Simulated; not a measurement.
# B2Pd6, a composed functional: a self-consistent calculation at fixed positions

Program: an electronic-structure code (development build), plane waves with its own PAW datasets. The cell is a known structure type with other elements put in, at an estimated volume. It was generated, and needn't be a real material.

## Input

Lengths are in Å, energies in eV and positions fractional. Keys for the starting density, mixing and convergence are left out.

```yaml
crystal:
  lattice:
    - [4.53635666, 0.0, 0.0]
    - [0.0, 4.53635666, 0.0]
    - [0.0, 0.0, 4.53635666]
  atoms:
    - { symbol: B, position: [0.0, 0.0, 0.0] }
    - { symbol: B, position: [0.5, 0.5, 0.5] }
    - { symbol: Pd, position: [0.25, 0.0, 0.5] }
    - { symbol: Pd, position: [0.5, 0.75, 0.0] }
    - { symbol: Pd, position: [0.75, 0.0, 0.5] }
    - { symbol: Pd, position: [0.5, 0.25, 0.0] }
    - { symbol: Pd, position: [0.0, 0.5, 0.75] }
    - { symbol: Pd, position: [0.0, 0.5, 0.25] }
kpoints:
  mp_grid: { grid: [4, 4, 4], shift: [0.5, 0.5, 0.5] }
magnetization:
  spin_polarized: false
scf:
  occupations: { method: fermi_dirac }
  lower_state_search: "off"
hamiltonian:
  pseudopotentials: { kind: paw }
  xc:
    exchange: { pbe: { weight: 1.0, kappa: 0.773, mu: 0.2589 } }
    correlation: pbesol
basis:
  ecutwfc: 420
```

## Result

- Free energy: -42366.9851 eV per cell, -5295.8731 eV per atom (its zero depends on the PAW datasets)
- Energy extrapolated to zero smearing: -42366.8892 eV per cell
- Valence electrons: 114
- k-points at the start of the run: 4
- Spin: not polarised

Electrons near each atom are the smooth valence density's integral over a sphere (radii in Å: B 1.15, Pd 1.40). The spheres may overlap, only waves up to 11 Å⁻¹ are summed, and the values aren't ionic charges.

| Atom | Electrons |
|---|---|
| B 1 | 2.47 |
| B 2 | 2.47 |
| Pd 3 | 17.91 |
| Pd 4 | 17.91 |
| Pd 5 | 17.91 |
| Pd 6 | 17.91 |
| Pd 7 | 17.91 |
| Pd 8 | 17.91 |

Long-wave Fourier components of the smooth valence density, as its integral over the cell times exp(-iG·r), in electrons:

| h k l | d, Å | Re | Im |
|---|---|---|---|
| 0 1 1 | 3.208 | -21.7 | 0.00 |
| 0 1 -1 | 3.208 | -21.7 | 0.00 |
| 1 0 1 | 3.208 | -21.7 | 0.00 |
| 1 0 -1 | 3.208 | -21.7 | 0.00 |
| 1 1 0 | 3.208 | -21.7 | 0.00 |
| 1 -1 0 | 3.208 | -21.7 | 0.00 |
| 0 0 2 | 2.268 | 18.9 | 0.00 |
| 0 2 0 | 2.268 | 18.9 | 0.00 |
| 2 0 0 | 2.268 | 18.9 | 0.00 |
| 0 1 2 | 2.029 | 30.3 | 0.00 |
| 0 1 -2 | 2.029 | 30.3 | 0.00 |
| 0 2 1 | 2.029 | -30.3 | 0.00 |
| 0 2 -1 | 2.029 | -30.3 | 0.00 |
| 1 0 2 | 2.029 | -30.3 | 0.00 |

This state isn't known to be the ground state.
